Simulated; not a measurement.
# Yb2Pr2, PBE: a self-consistent calculation at fixed positions

Program: an electronic-structure code (development build), plane waves with its own PAW datasets. The cell is a known structure type with other elements put in, at an estimated volume. It was generated, and needn't be a real material.

## Input

Lengths are in Å, energies in eV and positions fractional. Keys for the starting density, mixing and convergence are left out.

```yaml
crystal:
  lattice:
    - [3.7850265, 0.0, 0.0]
    - [0.0, 3.7850265, 0.0]
    - [0.0, 0.0, 7.570053]
  atoms:
    - { symbol: Yb, position: [0.0, 0.0, 0.0], spin: 1.0 }
    - { symbol: Yb, position: [0.0, 0.0, 0.5], spin: -1.0 }
    - { symbol: Pr, position: [0.5, 0.5, 0.25], spin: 2.0 }
    - { symbol: Pr, position: [0.5, 0.5, 0.75], spin: -2.0 }
kpoints:
  mp_grid: { grid: [5, 5, 3], shift: [0.0, 0.0, 0.5] }
magnetization:
  spin_polarized: true
  magnetic_field: 184.97
scf:
  occupations: { method: fermi_dirac }
hamiltonian:
  pseudopotentials: { kind: paw }
  xc: pbe
basis:
  ecutwfc: 420
```

## Result

- Free energy: -41458.3199 eV per cell, -10364.5800 eV per atom (its zero depends on the PAW datasets)
- Energy extrapolated to zero smearing: -41458.1020 eV per cell
- Valence electrons: 74
- k-points at the start of the run: 12
- Spin: collinear
- Total spin moment of the cell: about 0.1 μB

Electrons near each atom are the smooth valence density's integral over a sphere (radii in Å: Yb 1.40, Pr 1.40). The spheres may overlap, only waves up to 11 Å⁻¹ are summed, and the values aren't ionic charges. The spin moments are the program's own, from other spheres that don't overlap.

| Atom | Electrons | Spin moment, μB |
|---|---|---|
| Yb 1 | 22.20 | 0.02 |
| Yb 2 | 22.20 | 0.02 |
| Pr 3 | 10.62 | 2.25 |
| Pr 4 | 10.61 | -2.21 |

Long-wave Fourier components of the smooth valence density, as its integral over the cell times exp(-iG·r), in electrons:

| h k l | d, Å | Re | Im |
|---|---|---|---|
| 0 0 2 | 3.785 | 22.1 | 0.00 |
| 0 1 0 | 3.785 | 22.2 | 0.00 |
| 1 0 0 | 3.785 | 22.2 | 0.00 |
| 0 1 2 | 2.676 | 39.8 | 0.00 |
| 0 1 -2 | 2.676 | 39.8 | 0.00 |
| 1 0 2 | 2.676 | 39.8 | 0.00 |
| 1 0 -2 | 2.676 | 39.8 | 0.00 |
| 1 1 0 | 2.676 | 39.8 | 0.00 |
| 1 -1 0 | 2.676 | 39.8 | 0.00 |
| 1 1 2 | 2.185 | 19.7 | 0.00 |
| 1 1 -2 | 2.185 | 19.7 | 0.00 |
| 1 -1 2 | 2.185 | 19.7 | 0.00 |
| 1 -1 -2 | 2.185 | 19.7 | 0.00 |
| 0 0 4 | 1.893 | 26.7 | 0.00 |

This state isn't known to be the ground state. An open f shell has many self-consistent states, and a run often ends in a higher one.
